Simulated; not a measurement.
# Ag2, PBEsol: a self-consistent calculation at fixed positions

Program: an electronic-structure code (development build), plane waves with its own PAW datasets. The system is an isolated atom, molecule or cluster in a periodic box.

## Input

Lengths are in Å, energies in eV and positions fractional. Keys for the starting density, mixing and convergence are left out.

```yaml
crystal:
  lattice:
    - [12.766469, 0.0, 0.0]
    - [0.0, 12.196298, 0.0]
    - [0.0, 0.0, 12.795192]
  atoms:
    - { symbol: Ag, position: [0.090087, 0.931373, 0.417189] }
    - { symbol: Ag, position: [0.992536, 0.073331, 0.219245] }
kpoints:
  mp_grid: { grid: [1, 1, 1], shift: [0.0, 0.0, 0.0] }
magnetization:
  spin_polarized: false
scf:
  occupations: { method: fermi_dirac }
  lower_state_search: "off"
hamiltonian:
  pseudopotentials: { kind: paw }
  xc: pbesol
basis:
  ecutwfc: 420
```

## Result

- Free energy: -15039.4295 eV per cell, -7519.7147 eV per atom (its zero depends on the PAW datasets)
- Energy extrapolated to zero smearing: -15039.4274 eV per cell
- Valence electrons: 38
- k-points at the start of the run: 1
- Spin: not polarised

Electrons near each atom are the smooth valence density's integral over a sphere (radii in Å: Ag 1.40). The spheres may overlap, only waves up to 11 Å⁻¹ are summed, and the values aren't ionic charges.

| Atom | Electrons |
|---|---|
| Ag 1 | 17.79 |
| Ag 2 | 17.79 |

Long-wave Fourier components of the smooth valence density, as its integral over the cell times exp(-iG·r), in electrons:

| h k l | d, Å | Re | Im |
|---|---|---|---|
| 0 0 1 | 12.795 | -12.5 | -27.5 |
| 1 0 0 | 12.767 | 34.1 | -9.06 |
| 0 1 0 | 12.196 | 33.3 | -0.49 |
| 1 0 1 | 9.037 | -13.8 | -16.8 |
| 1 0 -1 | 9.037 | -5.77 | 33.8 |
| 0 1 1 | 8.828 | -15.2 | -32.0 |
| 0 1 -1 | 8.828 | -7.06 | 16.1 |
| 1 1 0 | 8.819 | 34.3 | -9.65 |
| 1 -1 0 | 8.819 | 25.6 | -6.39 |
| 1 1 1 | 7.261 | -20.1 | -23.8 |
| 1 1 -1 | 7.261 | -3.92 | 25.2 |
| 1 -1 1 | 7.261 | -4.44 | -5.56 |
| 1 -1 -1 | 7.261 | -6.36 | 34.2 |
| 0 0 2 | 6.398 | -7.35 | 8.50 |

This state isn't known to be the ground state.
